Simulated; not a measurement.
# Ru2ThGe2, a composed functional: a self-consistent calculation at fixed positions

Program: an electronic-structure code (development build), plane waves with its own PAW datasets. The cell is a known structure type with other elements put in, then strained and with its atoms displaced. It was generated, and needn't be a real material.

## Input

Lengths are in Å, energies in eV and positions fractional. Keys for the starting density, mixing and convergence are left out.

```yaml
crystal:
  lattice:
    - [0.066073, 4.028763, 0.024325]
    - [4.197135, 0.066073, -0.066523]
    - [2.2098, 2.018825, -5.319867]
  atoms:
    - { symbol: Ru, position: [0.727086, 0.276921, 0.499692] }
    - { symbol: Ru, position: [0.242236, 0.661733, 0.553532] }
    - { symbol: Th, position: [0.937425, 0.007942, 0.01995] }
    - { symbol: Ge, position: [0.359743, 0.401047, 0.284421] }
    - { symbol: Ge, position: [0.695761, 0.691057, 0.715384] }
kpoints:
  mp_grid: { grid: [5, 5, 4], shift: [0.5, 0.5, 0.5] }
magnetization:
  spin_polarized: false
scf:
  occupations: { method: fermi_dirac }
  lower_state_search: "off"
hamiltonian:
  pseudopotentials: { kind: paw }
  xc:
    exchange: { pbe: { weight: 1.0, kappa: 1.158, mu: 0.274 } }
    correlation: { pbe: { weight: 1.0, beta: 0.0563 } }
basis:
  ecutwfc: 420
```

## Result

- Free energy: -33874.1057 eV per cell, -6774.8211 eV per atom (its zero depends on the PAW datasets)
- Energy extrapolated to zero smearing: -33874.0568 eV per cell
- Valence electrons: 72
- k-points at the start of the run: 50
- Spin: not polarised

Electrons near each atom are the smooth valence density's integral over a sphere (radii in Å: Ru 1.40, Th 1.40, Ge 1.40). The spheres may overlap, only waves up to 11 Å⁻¹ are summed, and the values aren't ionic charges.

| Atom | Electrons |
|---|---|
| Ru 1 | 15.68 |
| Ru 2 | 15.83 |
| Th 3 | 8.57 |
| Ge 4 | 13.79 |
| Ge 5 | 13.97 |

Long-wave Fourier components of the smooth valence density, as the integral over the cell of the density times exp(-iG·r), in electrons:

| h k l | d, Å | Re | Im |
|---|---|---|---|
| 0 0 1 | 5.297 | -23.5 | 3.44 |
| 0 1 1 | 3.941 | -3.16 | 3.13 |
| 0 1 0 | 3.859 | -15.3 | 1.94 |
| 1 0 0 | 3.780 | -6.41 | 3.94 |
| 1 0 1 | 3.749 | -5.54 | 3.98 |
| 1 1 1 | 2.953 | 1.62 | -10.1 |
| 1 -1 0 | 2.859 | 4.63 | 5.30 |
| 0 1 2 | 2.743 | 18.2 | -5.45 |
| 1 0 -1 | 2.671 | 17.4 | -2.11 |
| 0 1 -1 | 2.661 | 26.6 | -1.33 |
| 0 0 2 | 2.648 | 1.48 | -6.00 |
| 1 0 2 | 2.639 | 10.9 | -0.60 |
| 1 1 2 | 2.593 | 18.8 | -0.16 |
| 1 1 0 | 2.565 | 11.4 | 8.44 |

This state isn't known to be the ground state.
